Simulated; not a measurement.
# As2Ge2Nb2, r2SCAN with spin-orbit coupling: a self-consistent calculation at fixed positions

Program: an electronic-structure code (development build), plane waves with its own PAW datasets. The cell is a known structure type with other elements put in, at an estimated volume. It was generated, and needn't be a real material.

## Input

Lengths are in Å, energies in eV and positions fractional. Keys for the starting density, mixing and convergence are left out.

```yaml
crystal:
  lattice:
    - [3.584476, 0.0, 0.0]
    - [0.0, 3.584476, 0.0]
    - [0.0, 0.0, 8.111177]
  atoms:
    - { symbol: As, position: [0.25, 0.25, 0.6117] }
    - { symbol: As, position: [0.75, 0.75, 0.3883] }
    - { symbol: Ge, position: [0.75, 0.25, 0.0] }
    - { symbol: Ge, position: [0.25, 0.75, 0.0] }
    - { symbol: Nb, position: [0.25, 0.25, 0.2558] }
    - { symbol: Nb, position: [0.75, 0.75, 0.7442] }
kpoints:
  mp_grid: { grid: [5, 5, 3], shift: [0.0, 0.0, 0.5] }
magnetization:
  noncollinear: true
  spin_orbit: true
scf:
  occupations: { method: fermi_dirac }
hamiltonian:
  pseudopotentials: { kind: paw_fr }
  xc: r2scan
basis:
  ecutwfc: 500
```

## Result

- Free energy: -27443.0226 eV per cell, -4573.8371 eV per atom (its zero depends on the PAW datasets)
- Energy extrapolated to zero smearing: -27442.9890 eV per cell
- Valence electrons: 84
- k-points at the start of the run: 12
- Spin: spinor wavefunctions, with every site's spin moment under 0.01 μB

Electrons near each atom are the smooth valence density's integral over a sphere (radii in Å: As 1.40, Ge 1.40, Nb 1.40). The spheres may overlap, only waves up to 11 Å⁻¹ are summed, and the values aren't ionic charges.

| Atom | Electrons |
|---|---|
| As 1 | 14.14 |
| As 2 | 14.14 |
| Ge 3 | 13.38 |
| Ge 4 | 13.38 |
| Nb 5 | 11.29 |
| Nb 6 | 11.29 |

Long-wave Fourier components of the smooth valence density, as its integral over the cell times exp(-iG·r), in electrons:

| h k l | d, Å | Re | Im |
|---|---|---|---|
| 0 0 1 | 8.111 | 3.96 | 0.00 |
| 0 0 2 | 4.056 | 8.61 | 0.00 |
| 0 1 1 | 3.279 | -1.10 | 0.00 |
| 0 1 -1 | 3.279 | 1.10 | 0.00 |
| 1 0 1 | 3.279 | -1.10 | 0.00 |
| 1 0 -1 | 3.279 | 1.10 | 0.00 |
| 0 0 3 | 2.704 | 28.9 | 0.00 |
| 0 1 2 | 2.686 | -17.6 | 0.00 |
| 0 1 -2 | 2.686 | 17.6 | 0.00 |
| 1 0 2 | 2.686 | -17.6 | 0.00 |
| 1 0 -2 | 2.686 | 17.6 | 0.00 |
| 1 1 0 | 2.535 | -11.2 | 0.00 |
| 1 -1 0 | 2.535 | 11.2 | 0.00 |
| 1 1 1 | 2.419 | 30.3 | 0.00 |

This state isn't known to be the ground state.
